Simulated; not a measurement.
# Se2Sc2, a composed functional: a self-consistent calculation at fixed positions

Program: an electronic-structure code (development build), plane waves with its own PAW datasets. The cell is strained, with displaced atoms. It was generated, and needn't be a real material.

## Input

Lengths are in Å, energies in eV and positions fractional. Keys for the starting density, mixing and convergence are left out.

```yaml
crystal:
  lattice:
    - [-2.669154, -0.001137, 2.675466]
    - [2.620083, -0.068831, 2.626394]
    - [-0.067693, 5.247339, -0.069968]
  atoms:
    - { symbol: Se, position: [0.978475, 0.069301, 0.559499] }
    - { symbol: Se, position: [0.547919, 0.49488, 0.04718] }
    - { symbol: Sc, position: [0.972211, 0.928512, 0.057173] }
    - { symbol: Sc, position: [0.618353, 0.564571, 0.52384] }
kpoints:
  mp_grid: { grid: [3, 3, 2], shift: [0, 0, 0] }
magnetization:
  spin_polarized: false
scf:
  occupations: { method: fermi_dirac }
hamiltonian:
  pseudopotentials: { kind: paw }
  xc:
    exchange: pbe
    correlation: pbe
    exx: [{ coeff: 0.374, omega: 0.818 }, { coeff: 0.111 }]
basis:
  ecutwfc: 420
```

## Result

The hybrid ran on the mesh above. Its free energy and density were then corrected to a 5×5×4 mesh, by adding the change that a PBE run showed between the two meshes.

- Free energy: -15218.9760 eV per cell, -3804.7440 eV per atom (its zero depends on the PAW datasets)
- Valence electrons: 54
- k-points at the start of the run: 10
- Spin: not polarised

Electrons near each atom are the smooth valence density's integral over a sphere (radii in Å: Se 1.40, Sc 1.40). The spheres may overlap, only waves up to 11 Å⁻¹ are summed, and the values aren't ionic charges.

| Atom | Electrons |
|---|---|
| Se 1 | 15.55 |
| Se 2 | 15.51 |
| Sc 3 | 9.88 |
| Sc 4 | 10.04 |

Long-wave Fourier components of the smooth valence density, as the integral over the cell of the density times exp(-iG·r), in electrons:

| h k l | d, Å | Re | Im |
|---|---|---|---|
| 0 0 1 | 5.245 | -0.15 | -0.80 |
| 1 0 0 | 3.779 | 2.34 | 11.9 |
| 0 1 0 | 3.708 | -1.29 | 0.62 |
| 0 1 -1 | 3.082 | -11.0 | 0.14 |
| 1 0 -1 | 3.067 | -9.90 | -5.74 |
| 1 0 1 | 3.065 | -9.58 | 2.63 |
| 0 1 1 | 2.976 | -6.40 | 8.03 |
| 1 1 0 | 2.650 | 25.9 | -7.44 |
| 1 -1 0 | 2.644 | 28.7 | -1.32 |
| 0 0 2 | 2.622 | 25.0 | -17.6 |
| 1 1 -1 | 2.391 | 0.05 | 8.03 |
| 1 -1 1 | 2.386 | -1.95 | -7.85 |
| 1 1 1 | 2.340 | 3.98 | 6.83 |
| 1 -1 -1 | 2.336 | 3.83 | -6.27 |

This state isn't known to be the ground state.
